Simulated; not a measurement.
# O6K2MoMn, PBE: a self-consistent calculation at fixed positions

Program: an electronic-structure code (development build), plane waves with its own PAW datasets. The cell is a known structure type with other elements put in, at an estimated volume. It was generated, and needn't be a real material.

## Input

Lengths are in Å, energies in eV and positions fractional. Keys for the starting density, mixing and convergence are left out.

```yaml
crystal:
  lattice:
    - [0.0, 4.03465, 4.03465]
    - [4.03465, 0.0, 4.03465]
    - [4.03465, 4.03465, 0.0]
  atoms:
    - { symbol: O, position: [0.736, 0.264, 0.264] }
    - { symbol: O, position: [0.264, 0.736, 0.264] }
    - { symbol: O, position: [0.264, 0.736, 0.736] }
    - { symbol: O, position: [0.736, 0.264, 0.736] }
    - { symbol: O, position: [0.264, 0.264, 0.736] }
    - { symbol: O, position: [0.736, 0.736, 0.264] }
    - { symbol: K, position: [0.25, 0.25, 0.25] }
    - { symbol: K, position: [0.75, 0.75, 0.75] }
    - { symbol: Mo, position: [0.5, 0.5, 0.5] }
    - { symbol: Mn, position: [0.0, 0.0, 0.0] }
kpoints:
  mp_grid: { grid: [4, 4, 4], shift: [0.0, 0.0, 0.0] }
magnetization:
  spin_polarized: false
scf:
  occupations: { method: tetrahedron }
  lower_state_search: "off"
hamiltonian:
  pseudopotentials: { kind: paw }
  xc: pbe
basis:
  ecutwfc: 420
```

## Result

- Free energy: -15335.7911 eV per cell, -1533.5791 eV per atom (its zero depends on the PAW datasets)
- Valence electrons: 83
- k-points at the start of the run: 8
- Spin: not polarised

Electrons near each atom are the smooth valence density's integral over a sphere (radii in Å: O 0.95, K 1.40, Mo 1.40, Mn 1.40). The spheres may overlap, only waves up to 11 Å⁻¹ are summed, and the values aren't ionic charges.

| Atom | Electrons |
|---|---|
| O 1 | 5.63 |
| O 2 | 5.63 |
| O 3 | 5.63 |
| O 4 | 5.63 |
| O 5 | 5.63 |
| O 6 | 5.63 |
| K 7 | 7.90 |
| K 8 | 7.90 |
| Mo 9 | 13.84 |
| Mn 10 | 14.23 |

Long-wave Fourier components of the smooth valence density, as its integral over the cell times exp(-iG·r), in electrons:

| h k l | d, Å | Re | Im |
|---|---|---|---|
| 0 0 1 | 4.659 | -0.78 | 0.00 |
| 0 1 0 | 4.659 | -0.78 | 0.00 |
| 1 0 0 | 4.659 | -0.78 | 0.00 |
| 1 1 1 | 4.659 | -0.78 | 0.00 |
| 0 1 1 | 4.035 | 19.1 | 0.00 |
| 1 0 1 | 4.035 | 19.1 | 0.00 |
| 1 1 0 | 4.035 | 19.1 | 0.00 |
| 0 1 -1 | 2.853 | 18.2 | 0.00 |
| 1 0 -1 | 2.853 | 18.2 | 0.00 |
| 1 1 2 | 2.853 | 18.2 | 0.00 |
| 1 -1 0 | 2.853 | 18.2 | 0.00 |
| 1 2 1 | 2.853 | 18.2 | 0.00 |
| 2 1 1 | 2.853 | 18.2 | 0.00 |
| 0 1 2 | 2.433 | 3.66 | 0.00 |

This state isn't known to be the ground state.
